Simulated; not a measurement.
# ZnNi, a composed functional: a self-consistent calculation at fixed positions

Program: an electronic-structure code (development build), plane waves with its own PAW datasets. The cell is a known structure type with other elements put in, at an estimated volume. It was generated, and needn't be a real material.

## Input

Lengths are in Å, energies in eV and positions fractional. Keys for the starting density, mixing and convergence are left out.

```yaml
crystal:
  lattice:
    - [2.819969, 0.0, 0.0]
    - [0.0, 2.819969, 0.0]
    - [0.0, 0.0, 2.819969]
  atoms:
    - { symbol: Zn, position: [0.5, 0.5, 0.5], spin: 0.0 }
    - { symbol: Ni, position: [0.0, 0.0, 0.0], spin: 2.0 }
kpoints:
  mp_grid: { grid: [6, 6, 6], shift: [0, 0, 0] }
magnetization:
  spin_polarized: true
scf:
  occupations: { method: fermi_dirac, width: 0.0169 }
hamiltonian:
  pseudopotentials: { kind: paw }
  xc:
    exchange: pbe
    correlation: pbe
    exx: { coeff: 0.44, omega: 0.294 }
basis:
  ecutwfc: 420
```

## Result

- Free energy: -9155.9502 eV per cell, -4577.9751 eV per atom (its zero depends on the PAW datasets)
- Energy extrapolated to zero smearing: -9155.9501 eV per cell
- Valence electrons: 30
- k-points at the start of the run: 20
- Spin: collinear
- Total spin moment of the cell: about 0.5 μB

Electrons near each atom are the smooth valence density's integral over a sphere (radii in Å: Zn 1.40, Ni 1.38). The spheres may overlap, only waves up to 11 Å⁻¹ are summed, and the values aren't ionic charges. The spin moments are the program's own, from other spheres that don't overlap.

| Atom | Electrons | Spin moment, μB |
|---|---|---|
| Zn 1 | 11.77 | -0.06 |
| Ni 2 | 17.92 | 0.73 |

Long-wave Fourier components of the smooth valence density, as its integral over the cell times exp(-iG·r), in electrons:

| h k l | d, Å | Re | Im |
|---|---|---|---|
| 0 0 1 | 2.820 | 5.05 | 0.00 |
| 0 1 0 | 2.820 | 5.05 | 0.00 |
| 1 0 0 | 2.820 | 5.10 | 0.00 |
| 0 1 1 | 1.994 | 16.9 | 0.00 |
| 0 1 -1 | 1.994 | 16.9 | 0.00 |
| 1 0 1 | 1.994 | 16.9 | 0.00 |
| 1 0 -1 | 1.994 | 16.9 | 0.00 |
| 1 1 0 | 1.994 | 16.9 | 0.00 |
| 1 -1 0 | 1.994 | 16.9 | 0.00 |
| 1 1 1 | 1.628 | 3.34 | 0.00 |
| 1 1 -1 | 1.628 | 3.34 | 0.00 |
| 1 -1 1 | 1.628 | 3.34 | 0.00 |
| 1 -1 -1 | 1.628 | 3.34 | 0.00 |
| 0 0 2 | 1.410 | 11.8 | 0.00 |

This state isn't known to be the ground state.
